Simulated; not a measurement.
# O10V4Na2, PBE +U: a self-consistent calculation at fixed positions

Program: an electronic-structure code (development build), plane waves with its own PAW datasets. The cell matches entry 1525676 of the Crystallography Open Database, at 1.039 times its volume per atom.

## Input

Lengths are in Å, energies in eV and positions fractional. Keys for the starting density, mixing and convergence are left out.

```yaml
crystal:
  lattice:
    - [11.44845698, 0.0, 0.0]
    - [0.0, 3.65741889, 0.0]
    - [0.0, 0.0, 4.81365936]
  atoms:
    - { symbol: O, position: [0.42595, 0.75, 0.50381] }
    - { symbol: O, position: [0.07405, 0.75, 0.50381] }
    - { symbol: O, position: [0.92595, 0.25, 0.49619] }
    - { symbol: O, position: [0.57405, 0.25, 0.49619] }
    - { symbol: O, position: [0.25, 0.25, 0.5111] }
    - { symbol: O, position: [0.75, 0.75, 0.4889] }
    - { symbol: V, position: [0.40212, 0.25, 0.39067], spin: 2.0 }
    - { symbol: V, position: [0.09788, 0.25, 0.39067], spin: 2.0 }
    - { symbol: V, position: [0.90212, 0.75, 0.60933], spin: 2.0 }
    - { symbol: V, position: [0.59788, 0.75, 0.60933], spin: -2.0 }
    - { symbol: Na, position: [0.25, 0.75, 0.85362] }
    - { symbol: Na, position: [0.75, 0.25, 0.14638] }
    - { symbol: O, position: [0.38565, 0.25, 0.0541] }
    - { symbol: O, position: [0.11435, 0.25, 0.0541] }
    - { symbol: O, position: [0.88565, 0.75, 0.9459] }
    - { symbol: O, position: [0.61435, 0.75, 0.9459] }
kpoints:
  mp_grid: { grid: [2, 5, 4], shift: [0.5, 0.5, 0.0] }
magnetization:
  spin_polarized: true
scf:
  occupations: { method: fermi_dirac }
hamiltonian:
  pseudopotentials: { kind: paw }
  xc: pbe
  hubbard:
    projectors: all-electron-ortho-atomic
    sites: [{ species: V, l: d, u_eff: 6.44 }]
basis:
  ecutwfc: 420
```

## Result

- Free energy: -20283.9683 eV per cell, -1267.7480 eV per atom (its zero depends on the PAW datasets)
- Energy extrapolated to zero smearing: -20283.9682 eV per cell
- Valence electrons: 130
- k-points at the start of the run: 12
- Spin: collinear
- Total spin moment of the cell: about 2.0 μB

Electrons near each atom are the smooth valence density's integral over a sphere (radii in Å: O 0.95, V 1.40, Na 1.40). The spheres may overlap, only waves up to 11 Å⁻¹ are summed, and the values aren't ionic charges. The spin moments are the program's own, from other spheres that don't overlap.

| Atom | Electrons | Spin moment, μB |
|---|---|---|
| O 1 | 5.78 | -0.03 |
| O 2 | 5.77 | -0.03 |
| O 3 | 5.78 | -0.03 |
| O 4 | 5.77 | -0.03 |
| O 5 | 5.77 | -0.08 |
| O 6 | 5.77 | -0.08 |
| V 7 | 13.85 | 0.73 |
| V 8 | 13.77 | 0.16 |
| V 9 | 13.85 | 0.73 |
| V 10 | 13.77 | 0.16 |
| Na 11 | 8.27 | 0.00 |
| Na 12 | 8.27 | 0.00 |
| O 13 | 5.73 | -0.11 |
| O 14 | 5.69 | -0.05 |
| O 15 | 5.73 | -0.11 |
| O 16 | 5.69 | -0.05 |

Long-wave Fourier components of the smooth valence density, as its integral over the cell times exp(-iG·r), in electrons:

| h k l | d, Å | Re | Im |
|---|---|---|---|
| 2 0 0 | 5.724 | 3.84 | 0.29 |
| 0 0 1 | 4.814 | -34.8 | 0.00 |
| 1 0 1 | 4.437 | -6.37 | 0.13 |
| 1 0 -1 | 4.437 | 6.37 | -0.13 |
| 2 0 1 | 3.684 | -17.5 | 0.00 |
| 2 0 -1 | 3.684 | -17.5 | 0.00 |
| 1 1 0 | 3.484 | -20.3 | 0.11 |
| 1 -1 0 | 3.484 | 20.3 | -0.11 |
| 3 0 1 | 2.990 | -35.7 | -0.02 |
| 3 0 -1 | 2.990 | 35.7 | 0.02 |
| 0 1 1 | 2.912 | -36.6 | 0.00 |
| 0 1 -1 | 2.912 | 36.6 | 0.00 |
| 4 0 0 | 2.862 | -24.2 | 0.20 |
| 1 1 1 | 2.822 | 11.9 | 0.00 |

This state isn't known to be the ground state.
